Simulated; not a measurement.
# Al2F6SrBeH3, a composed functional: a self-consistent calculation at fixed positions

Program: an electronic-structure code (development build), plane waves with its own PAW datasets. The cell is a stack of two films. It was generated, and needn't be a real material.

## Input

Lengths are in Å, energies in eV and positions fractional. Keys for the starting density, mixing and convergence are left out.

```yaml
crystal:
  lattice:
    - [5.034315, -0.086904, -0.026767]
    - [-2.440832, -4.395116, -0.082982]
    - [-0.036594, 0.150004, 6.825572]
  atoms:
    - { symbol: Al, position: [0.171299, 0.178788, 0.524495] }
    - { symbol: F, position: [0.150241, 0.664669, 0.133961] }
    - { symbol: F, position: [0.687285, 0.730821, 0.065562] }
    - { symbol: F, position: [0.45483, 0.531738, 0.382468] }
    - { symbol: F, position: [0.934001, 0.060711, 0.345249] }
    - { symbol: F, position: [0.433927, 0.020144, 0.472352] }
    - { symbol: F, position: [0.617747, 0.235481, 0.092486] }
    - { symbol: Al, position: [0.523582, 0.872947, 0.223785] }
    - { symbol: Sr, position: [0.689756, 0.496163, 0.839699] }
    - { symbol: Be, position: [0.367306, 0.829568, 0.743842] }
    - { symbol: H, position: [0.185148, 0.481365, 0.864394] }
    - { symbol: H, position: [0.663173, 0.9496, 0.837866] }
    - { symbol: H, position: [0.157895, 0.993853, 0.865373] }
kpoints:
  mp_grid: { grid: [4, 4, 3], shift: [0.5, 0.0, 0.0] }
magnetization:
  spin_polarized: false
scf:
  occupations: { method: fermi_dirac }
  lower_state_search: "off"
hamiltonian:
  pseudopotentials: { kind: paw }
  xc: { exchange: b88, correlation: vwn5 }
basis:
  ecutwfc: 420
```

## Result

- Free energy: -9774.9017 eV per cell, -751.9155 eV per atom (its zero depends on the PAW datasets)
- Energy extrapolated to zero smearing: -9774.8675 eV per cell
- Valence electrons: 63
- k-points at the start of the run: 24
- Spin: not polarised

Electrons near each atom are the smooth valence density's integral over a sphere (radii in Å: Al 1.40, F 0.96, Sr 1.40, Be 1.31, H 0.66). The spheres may overlap, only waves up to 11 Å⁻¹ are summed, and the values aren't ionic charges.

| Atom | Electrons |
|---|---|
| Al 1 | 3.61 |
| F 2 | 6.78 |
| F 3 | 6.94 |
| F 4 | 6.77 |
| F 5 | 6.87 |
| F 6 | 6.79 |
| F 7 | 6.80 |
| Al 8 | 3.98 |
| Sr 9 | 8.52 |
| Be 10 | 1.85 |
| H 11 | 0.62 |
| H 12 | 0.73 |
| H 13 | 0.61 |

Long-wave Fourier components of the smooth valence density, as its integral over the cell times exp(-iG·r), in electrons:

| h k l | d, Å | Re | Im |
|---|---|---|---|
| 0 0 1 | 6.821 | 5.63 | -13.5 |
| 1 0 0 | 4.442 | -12.8 | 6.88 |
| 0 1 0 | 4.433 | -1.59 | 4.22 |
| 1 -1 0 | 4.314 | 1.52 | -2.86 |
| 0 1 -1 | 3.793 | -11.7 | 9.66 |
| 1 0 -1 | 3.775 | 3.63 | 11.0 |
| 1 0 1 | 3.672 | -0.30 | 10.1 |
| 1 -1 1 | 3.667 | 3.38 | -6.14 |
| 0 1 1 | 3.646 | -7.92 | 2.45 |
| 1 -1 -1 | 3.625 | -10.4 | -6.03 |
| 0 0 2 | 3.410 | 5.55 | 4.36 |
| 0 1 -2 | 2.762 | -0.28 | -0.20 |
| 1 0 -2 | 2.745 | -8.48 | 1.92 |
| 1 -1 2 | 2.692 | -7.09 | 9.64 |

This state isn't known to be the ground state.
